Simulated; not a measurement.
# MgF6Rb2Cs, PBE: a self-consistent calculation at fixed positions

Program: an electronic-structure code (development build), plane waves with its own PAW datasets. The cell is a known structure type with other elements put in, at an estimated volume. It was generated, and needn't be a real material.

## Input

Lengths are in Å, energies in eV and positions fractional. Keys for the starting density, mixing and convergence are left out.

```yaml
crystal:
  lattice:
    - [0.0, 4.551332, 4.551332]
    - [4.551332, 0.0, 4.551332]
    - [4.551332, 4.551332, 0.0]
  atoms:
    - { symbol: Mg, position: [0.0, 0.0, 0.0] }
    - { symbol: F, position: [0.7843, 0.2157, 0.2157] }
    - { symbol: F, position: [0.2157, 0.7843, 0.2157] }
    - { symbol: F, position: [0.2157, 0.7843, 0.7843] }
    - { symbol: F, position: [0.7843, 0.2157, 0.7843] }
    - { symbol: F, position: [0.2157, 0.2157, 0.7843] }
    - { symbol: F, position: [0.7843, 0.7843, 0.2157] }
    - { symbol: Rb, position: [0.25, 0.25, 0.25] }
    - { symbol: Rb, position: [0.75, 0.75, 0.75] }
    - { symbol: Cs, position: [0.5, 0.5, 0.5] }
kpoints:
  mp_grid: { grid: [4, 4, 4], shift: [0.0, 0.0, 0.0] }
magnetization:
  spin_polarized: false
scf:
  occupations: { method: gaussian, width: 0.019 }
  lower_state_search: "off"
hamiltonian:
  pseudopotentials: { kind: paw }
  xc: pbe
basis:
  ecutwfc: 420
```

## Result

- Free energy: -18988.6673 eV per cell, -1898.8667 eV per atom (its zero depends on the PAW datasets)
- Energy extrapolated to zero smearing: -18988.6628 eV per cell
- Valence electrons: 79
- k-points at the start of the run: 8
- Spin: not polarised

Electrons near each atom are the smooth valence density's integral over a sphere (radii in Å: Mg 1.40, F 0.96, Rb 1.40, Cs 1.40). The spheres may overlap, only waves up to 11 Å⁻¹ are summed, and the values aren't ionic charges.

| Atom | Electrons |
|---|---|
| Mg 1 | 10.12 |
| F 2 | 6.67 |
| F 3 | 6.67 |
| F 4 | 6.67 |
| F 5 | 6.67 |
| F 6 | 6.67 |
| F 7 | 6.67 |
| Rb 8 | 7.44 |
| Rb 9 | 7.44 |
| Cs 10 | 6.73 |

Long-wave Fourier components of the smooth valence density, as its integral over the cell times exp(-iG·r), in electrons:

| h k l | d, Å | Re | Im |
|---|---|---|---|
| 0 0 1 | 5.255 | 10.9 | 0.00 |
| 0 1 0 | 5.255 | 10.9 | 0.00 |
| 1 0 0 | 5.255 | 10.9 | 0.00 |
| 1 1 1 | 5.255 | 10.9 | 0.00 |
| 0 1 1 | 4.551 | 15.4 | 0.00 |
| 1 0 1 | 4.551 | 15.4 | 0.00 |
| 1 1 0 | 4.551 | 15.4 | 0.00 |
| 0 1 -1 | 3.218 | 10.4 | 0.00 |
| 1 0 -1 | 3.218 | 10.4 | 0.00 |
| 1 1 2 | 3.218 | 10.4 | 0.00 |
| 1 -1 0 | 3.218 | 10.4 | 0.00 |
| 1 2 1 | 3.218 | 10.4 | 0.00 |
| 2 1 1 | 3.218 | 10.4 | 0.00 |
| 0 1 2 | 2.745 | 2.52 | 0.00 |

This state isn't known to be the ground state.
